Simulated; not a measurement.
# PrHg, PBE with spin-orbit coupling: a self-consistent calculation at fixed positions

Program: an electronic-structure code (development build), plane waves with its own PAW datasets. The cell matches entry 1523854 of the Crystallography Open Database, at 1.004 times its volume per atom.

## Input

Lengths are in Å, energies in eV and positions fractional. Keys for the starting density, mixing and convergence are left out.

```yaml
crystal:
  lattice:
    - [3.80433695, 0.0, 0.0]
    - [0.0, 3.80433695, 0.0]
    - [0.0, 0.0, 3.80433695]
  atoms:
    - { symbol: Pr, position: [0.5, 0.5, 0.5], spin: 2, spin_axis: [-0.67537, -0.44291, -0.58967] }
    - { symbol: Hg, position: [0.0, 0.0, 0.0] }
kpoints:
  mp_grid: { grid: [5, 5, 5], shift: [0.0, 0.0, 0.0] }
magnetization:
  noncollinear: true
  spin_orbit: true
scf:
  occupations: { method: fermi_dirac }
hamiltonian:
  pseudopotentials: { kind: paw_fr }
  xc: pbe
basis:
  ecutwfc: 420
```

## Result

- Free energy: -20796.2389 eV per cell, -10398.1194 eV per atom (its zero depends on the PAW datasets)
- Energy extrapolated to zero smearing: -20796.1307 eV per cell
- Valence electrons: 33
- k-points at the start of the run: 63
- Spin: spinor wavefunctions
- Total spin moment of the cell: about (-1.5, 1.5, 1.5) μB

Electrons near each atom are the smooth valence density's integral over a sphere (radii in Å: Pr 1.40, Hg 1.40). The spheres may overlap, only waves up to 11 Å⁻¹ are summed, and the values aren't ionic charges. The spin moments are the program's own, under a smooth weight round each atom that overlaps its neighbours', so an atom can show some of a neighbour's spin and they needn't add up to the total.

| Atom | Electrons | Spin moment (x, y, z), μB |
|---|---|---|
| Pr 1 | 10.44 | -1.19, 1.17, 1.18 |
| Hg 2 | 18.68 | -0.02, 0.02, 0.02 |

Long-wave Fourier components of the smooth valence density, as its integral over the cell times exp(-iG·r), in electrons:

| h k l | d, Å | Re | Im |
|---|---|---|---|
| 0 0 1 | 3.804 | 7.35 | 0.00 |
| 0 1 0 | 3.804 | 7.35 | 0.00 |
| 1 0 0 | 3.804 | 7.35 | 0.00 |
| 0 1 1 | 2.690 | 16.0 | 0.00 |
| 0 1 -1 | 2.690 | 16.0 | 0.00 |
| 1 0 1 | 2.690 | 16.0 | 0.00 |
| 1 0 -1 | 2.690 | 16.0 | 0.00 |
| 1 1 0 | 2.690 | 16.0 | 0.00 |
| 1 -1 0 | 2.690 | 16.0 | 0.00 |
| 1 1 1 | 2.196 | 5.52 | 0.00 |
| 1 1 -1 | 2.196 | 5.52 | 0.00 |
| 1 -1 1 | 2.196 | 5.52 | 0.00 |
| 1 -1 -1 | 2.196 | 5.51 | 0.00 |
| 0 0 2 | 1.902 | 9.21 | 0.00 |

This state isn't known to be the ground state. An open f shell has many self-consistent states, and a run often ends in a higher one.
